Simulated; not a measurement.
# Ga2P2, PBE: a self-consistent calculation at fixed positions

Program: an electronic-structure code (development build), plane waves with its own PAW datasets. The cell is a known structure type with other elements put in, at an estimated volume, with no exact symmetry. It was generated, and needn't be a real material.

## Input

Lengths are in Å, energies in eV and positions fractional. Keys for the starting density, mixing and convergence are left out.

```yaml
crystal:
  lattice:
    - [-2.70179344, 5.44150346, 2.67666426]
    - [2.70101585, -0.01221503, 2.70031573]
    - [2.75868289, 2.78413699, -0.06988207]
  atoms:
    - { symbol: Ga, position: [0.999635, 0.93476, 0.021306] }
    - { symbol: Ga, position: [0.499947, 0.508148, 0.913093] }
    - { symbol: P, position: [0.099587, 0.32135, 0.290973] }
    - { symbol: P, position: [0.650799, 0.875441, 0.208601] }
kpoints:
  mp_grid: { grid: [3, 6, 6], shift: [0.0, 0.5, 0.5] }
magnetization:
  spin_polarized: false
scf:
  occupations: { method: fermi_dirac, width: 0.0207 }
  lower_state_search: "off"
hamiltonian:
  pseudopotentials: { kind: paw }
  xc: pbe
basis:
  ecutwfc: 420
```

## Result

- Free energy: -9078.4662 eV per cell, -2269.6166 eV per atom (its zero depends on the PAW datasets)
- Energy extrapolated to zero smearing: -9078.4662 eV per cell
- Valence electrons: 36
- k-points at the start of the run: 54
- Spin: not polarised

Electrons near each atom are the smooth valence density's integral over a sphere (radii in Å: Ga 1.40, P 1.39). The spheres may overlap, only waves up to 11 Å⁻¹ are summed, and the values aren't ionic charges.

| Atom | Electrons |
|---|---|
| Ga 1 | 12.48 |
| Ga 2 | 12.06 |
| P 3 | 4.65 |
| P 4 | 4.73 |

Long-wave Fourier components of the smooth valence density, as its integral over the cell times exp(-iG·r), in electrons:

| h k l | d, Å | Re | Im |
|---|---|---|---|
| 1 0 0 | 6.261 | 0.88 | 0.95 |
| 1 0 1 | 3.369 | 1.03 | -5.90 |
| 0 1 0 | 3.295 | -0.18 | 3.85 |
| 0 1 1 | 3.285 | 1.00 | -1.60 |
| 0 0 1 | 3.238 | 17.4 | -0.55 |
| 1 -1 0 | 3.148 | 18.5 | 0.77 |
| 2 0 0 | 3.131 | 18.5 | -3.74 |
| 1 1 1 | 3.129 | 16.4 | 10.8 |
| 2 0 1 | 2.754 | 13.0 | 3.37 |
| 1 -1 -1 | 2.729 | 13.1 | -5.91 |
| 1 1 0 | 2.728 | 13.8 | 2.57 |
| 1 0 -1 | 2.551 | 0.51 | 6.10 |
| 2 -1 0 | 2.494 | -0.81 | -3.34 |
| 2 1 1 | 2.480 | 0.28 | -1.30 |

This state isn't known to be the ground state.
